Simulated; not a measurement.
# ITi, PBE with spin-orbit coupling: a self-consistent calculation at fixed positions

Program: an electronic-structure code (development build), plane waves with its own PAW datasets. The cell is a known structure type with other elements put in, at an estimated volume. It was generated, and needn't be a real material.

## Input

Lengths are in Å, energies in eV and positions fractional. Keys for the starting density, mixing and convergence are left out.

```yaml
crystal:
  lattice:
    - [3.457275, 0.0, 0.0]
    - [0.0, 3.457275, 0.0]
    - [0.0, 0.0, 4.857102]
  atoms:
    - { symbol: I, position: [0.0, 0.0, 0.0] }
    - { symbol: Ti, position: [0.5, 0.5, 0.5] }
kpoints:
  mp_grid: { grid: [5, 5, 4], shift: [0.5, 0.5, 0.0] }
magnetization:
  noncollinear: true
  spin_orbit: true
scf:
  occupations: { method: cold, width: 0.0357 }
hamiltonian:
  pseudopotentials: { kind: paw_fr }
  xc: pbe
basis:
  ecutwfc: 420
```

## Result

- Free energy: -10014.1881 eV per cell, -5007.0941 eV per atom (its zero depends on the PAW datasets)
- Energy extrapolated to zero smearing: -10014.1880 eV per cell
- Valence electrons: 29
- k-points at the start of the run: 18
- Spin: spinor wavefunctions, with every site's spin moment under 0.01 μB

Electrons near each atom are the smooth valence density's integral over a sphere (radii in Å: I 1.40, Ti 1.40). The spheres may overlap, only waves up to 11 Å⁻¹ are summed, and the values aren't ionic charges.

| Atom | Electrons |
|---|---|
| I 1 | 15.04 |
| Ti 2 | 10.39 |

Long-wave Fourier components of the smooth valence density, as its integral over the cell times exp(-iG·r), in electrons:

| h k l | d, Å | Re | Im |
|---|---|---|---|
| 0 0 1 | 4.857 | 4.03 | 0.00 |
| 0 1 0 | 3.457 | 3.35 | 0.00 |
| 1 0 0 | 3.457 | 3.35 | 0.00 |
| 0 1 1 | 2.817 | 16.4 | 0.00 |
| 0 1 -1 | 2.817 | 16.4 | 0.00 |
| 1 0 1 | 2.817 | 16.4 | 0.00 |
| 1 0 -1 | 2.817 | 16.4 | 0.00 |
| 1 1 0 | 2.445 | 14.2 | 0.00 |
| 1 -1 0 | 2.445 | 14.2 | 0.00 |
| 0 0 2 | 2.429 | 14.4 | 0.00 |
| 1 1 1 | 2.184 | 1.84 | 0.00 |
| 1 1 -1 | 2.184 | 1.84 | 0.00 |
| 1 -1 1 | 2.184 | 1.84 | 0.00 |
| 1 -1 -1 | 2.184 | 1.84 | 0.00 |

A later search on this cell and these settings reached a state 79 meV per atom lower, so the state above isn't the ground state.
